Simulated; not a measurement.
# Ta2O7K2Sr, r2SCAN: a self-consistent calculation at fixed positions

Program: an electronic-structure code (development build), plane waves with its own PAW datasets. The cell is strained, with displaced atoms. It was generated, and needn't be a real material.

## Input

Lengths are in Å, energies in eV and positions fractional. Keys for the starting density, mixing and convergence are left out.

```yaml
crystal:
  lattice:
    - [0.022257, 4.104725, -0.029674]
    - [4.087579, 0.022257, 0.004351]
    - [2.043028, 2.144584, -11.226678]
  atoms:
    - { symbol: Ta, position: [0.393155, 0.394443, 0.195541] }
    - { symbol: Ta, position: [0.58034, 0.58535, 0.808574] }
    - { symbol: O, position: [0.667104, 0.662153, 0.64242] }
    - { symbol: O, position: [0.297812, 0.317584, 0.360385] }
    - { symbol: O, position: [0.492467, 0.505205, 0.001109] }
    - { symbol: O, position: [0.074667, 0.593295, 0.826699] }
    - { symbol: O, position: [0.594723, 0.099305, 0.824854] }
    - { symbol: O, position: [0.922238, 0.404481, 0.176286] }
    - { symbol: O, position: [0.420798, 0.92149, 0.169975] }
    - { symbol: K, position: [0.195196, 0.205802, 0.614802] }
    - { symbol: K, position: [0.798553, 0.823528, 0.381896] }
    - { symbol: Sr, position: [0.994162, 0.987291, 0.00251] }
kpoints:
  mp_grid: { grid: [5, 5, 2], shift: [0.5, 0.5, 0.0] }
magnetization:
  spin_polarized: false
scf:
  occupations: { method: fermi_dirac }
  lower_state_search: "off"
hamiltonian:
  pseudopotentials: { kind: paw }
  xc: r2scan
basis:
  ecutwfc: 500
```

## Result

- Free energy: -30526.0252 eV per cell, -2543.8354 eV per atom (its zero depends on the PAW datasets)
- Energy extrapolated to zero smearing: -30526.0252 eV per cell
- Valence electrons: 96
- k-points at the start of the run: 26
- Spin: not polarised

Electrons near each atom are the smooth valence density's integral over a sphere (radii in Å: Ta 1.40, O 0.95, K 1.40, Sr 1.40). The spheres may overlap, only waves up to 11 Å⁻¹ are summed, and the values aren't ionic charges.

| Atom | Electrons |
|---|---|
| Ta 1 | 11.64 |
| Ta 2 | 11.63 |
| O 3 | 5.72 |
| O 4 | 5.74 |
| O 5 | 5.72 |
| O 6 | 5.76 |
| O 7 | 5.77 |
| O 8 | 5.76 |
| O 9 | 5.76 |
| K 10 | 7.84 |
| K 11 | 7.84 |
| Sr 12 | 7.97 |

Long-wave Fourier components of the smooth valence density, as the integral over the cell of the density times exp(-iG·r), in electrons:

| h k l | d, Å | Re | Im |
|---|---|---|---|
| 0 0 1 | 11.213 | 14.5 | -0.29 |
| 0 0 2 | 5.607 | -15.8 | 0.05 |
| 1 0 1 | 4.048 | -12.9 | -1.10 |
| 1 0 0 | 4.027 | -12.8 | -1.04 |
| 0 1 0 | 4.023 | -13.1 | -1.60 |
| 0 1 1 | 4.020 | -12.5 | -1.12 |
| 0 0 3 | 3.738 | -6.73 | -0.06 |
| 1 0 2 | 3.620 | 2.97 | 0.60 |
| 0 1 -1 | 3.590 | 4.23 | 2.82 |
| 0 1 2 | 3.583 | 3.76 | 1.85 |
| 1 0 -1 | 3.576 | 4.08 | 1.37 |
| 1 0 3 | 3.050 | 15.2 | 0.48 |
| 0 1 -2 | 3.025 | 15.7 | 1.15 |
| 0 1 3 | 3.018 | 15.1 | -0.17 |

This state isn't known to be the ground state.
